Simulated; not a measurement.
# Y2Rh4, PBE: a self-consistent calculation at fixed positions

Program: an electronic-structure code (development build), plane waves with its own PAW datasets. The cell is a known structure type with other elements put in, at an estimated volume. It was generated, and needn't be a real material.

## Input

Lengths are in Å, energies in eV and positions fractional. Keys for the starting density, mixing and convergence are left out.

```yaml
crystal:
  lattice:
    - [0.0, 3.641851, 3.641851]
    - [3.641851, 0.0, 3.641851]
    - [3.641851, 3.641851, 0.0]
  atoms:
    - { symbol: "Y", position: [0.0, 0.0, 0.0] }
    - { symbol: "Y", position: [0.25, 0.25, 0.25] }
    - { symbol: Rh, position: [0.625, 0.625, 0.625] }
    - { symbol: Rh, position: [0.125, 0.625, 0.625] }
    - { symbol: Rh, position: [0.625, 0.625, 0.125] }
    - { symbol: Rh, position: [0.625, 0.125, 0.625] }
kpoints:
  mp_grid: { grid: [4, 4, 4], shift: [0.0, 0.0, 0.0] }
magnetization:
  spin_polarized: false
scf:
  occupations: { method: methfessel_paxton, width: 0.0734 }
  lower_state_search: "off"
hamiltonian:
  pseudopotentials: { kind: paw }
  xc: pbe
basis:
  ecutwfc: 420
```

## Result

- Free energy: -33312.5238 eV per cell, -5552.0873 eV per atom (its zero depends on the PAW datasets)
- Energy extrapolated to zero smearing: -33312.5228 eV per cell
- Valence electrons: 90
- k-points at the start of the run: 8
- Spin: not polarised

Electrons near each atom are the smooth valence density's integral over a sphere (radii in Å: Y 1.40, Rh 1.40). The spheres may overlap, only waves up to 11 Å⁻¹ are summed, and the values aren't ionic charges.

| Atom | Electrons |
|---|---|
| Y 1 | 9.12 |
| Y 2 | 9.12 |
| Rh 3 | 16.63 |
| Rh 4 | 16.63 |
| Rh 5 | 16.63 |
| Rh 6 | 16.63 |

Long-wave Fourier components of the smooth valence density, as its integral over the cell times exp(-iG·r), in electrons:

| h k l | d, Å | Re | Im |
|---|---|---|---|
| 0 0 1 | 4.205 | -11.6 | 11.6 |
| 0 1 0 | 4.205 | -11.6 | 11.6 |
| 1 0 0 | 4.205 | -11.6 | 11.6 |
| 1 1 1 | 4.205 | -11.6 | -11.6 |
| 0 1 -1 | 2.575 | 8.54 | 0.00 |
| 1 0 -1 | 2.575 | 8.54 | 0.00 |
| 1 1 2 | 2.575 | 8.54 | 0.00 |
| 1 2 1 | 2.575 | 8.54 | 0.00 |
| 1 -1 0 | 2.575 | 8.54 | 0.00 |
| 2 1 1 | 2.575 | 8.54 | 0.00 |
| 0 1 2 | 2.196 | 14.2 | 14.2 |
| 0 2 1 | 2.196 | 14.2 | 14.2 |
| 1 0 2 | 2.196 | 14.2 | 14.2 |
| 1 1 -1 | 2.196 | 14.2 | -14.2 |

This state isn't known to be the ground state.
